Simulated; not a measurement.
# SmN, PBE: a self-consistent calculation at fixed positions

Program: an electronic-structure code (development build), plane waves with its own PAW datasets. The cell is a known structure type with other elements put in, at an estimated volume. It was generated, and needn't be a real material.

## Input

Lengths are in Å, energies in eV and positions fractional. Keys for the starting density, mixing and convergence are left out.

```yaml
crystal:
  lattice:
    - [0.0, 2.43287943, 2.43287943]
    - [2.43287943, 0.0, 2.43287943]
    - [2.43287943, 2.43287943, 0.0]
  atoms:
    - { symbol: Sm, position: [0.0, 0.0, 0.0], spin: 5.0 }
    - { symbol: "N", position: [0.5, 0.5, 0.5] }
kpoints:
  mp_grid: { grid: [6, 6, 6], shift: [0.0, 0.0, 0.0] }
magnetization:
  spin_polarized: true
scf:
  occupations: { method: gaussian, width: 0.0131 }
hamiltonian:
  pseudopotentials: { kind: paw }
  xc: pbe
basis:
  ecutwfc: 420
```

## Result

- Free energy: -8630.5669 eV per cell, -4315.2835 eV per atom (its zero depends on the PAW datasets)
- Energy extrapolated to zero smearing: -8630.5667 eV per cell
- Valence electrons: 21
- k-points at the start of the run: 16
- Spin: collinear
- Total spin moment of the cell: about 5.0 μB

Electrons near each atom are the smooth valence density's integral over a sphere (radii in Å: Sm 1.40, N 1.02). The spheres may overlap, only waves up to 11 Å⁻¹ are summed, and the values aren't ionic charges. The spin moments are the program's own, from other spheres that don't overlap.

| Atom | Electrons | Spin moment, μB |
|---|---|---|
| Sm 1 | 13.94 | 4.99 |
| N 2 | 4.85 | -0.32 |

Long-wave Fourier components of the smooth valence density, as its integral over the cell times exp(-iG·r), in electrons:

| h k l | d, Å | Re | Im |
|---|---|---|---|
| 0 0 1 | 2.809 | 4.82 | 0.00 |
| 0 1 0 | 2.809 | 4.82 | 0.00 |
| 1 0 0 | 2.809 | 4.82 | 0.00 |
| 1 1 1 | 2.809 | 4.82 | 0.00 |
| 0 1 1 | 2.433 | 9.69 | 0.00 |
| 1 0 1 | 2.433 | 9.69 | 0.00 |
| 1 1 0 | 2.433 | 9.69 | 0.00 |
| 0 1 -1 | 1.720 | 5.15 | 0.00 |
| 1 0 -1 | 1.720 | 5.15 | 0.00 |
| 1 1 2 | 1.720 | 5.15 | 0.00 |
| 1 -1 0 | 1.720 | 5.15 | 0.00 |
| 1 2 1 | 1.720 | 5.15 | 0.00 |
| 2 1 1 | 1.720 | 5.15 | 0.00 |
| 0 1 2 | 1.467 | 1.49 | 0.00 |

This state isn't known to be the ground state. An open f shell has many self-consistent states, and a run often ends in a higher one.
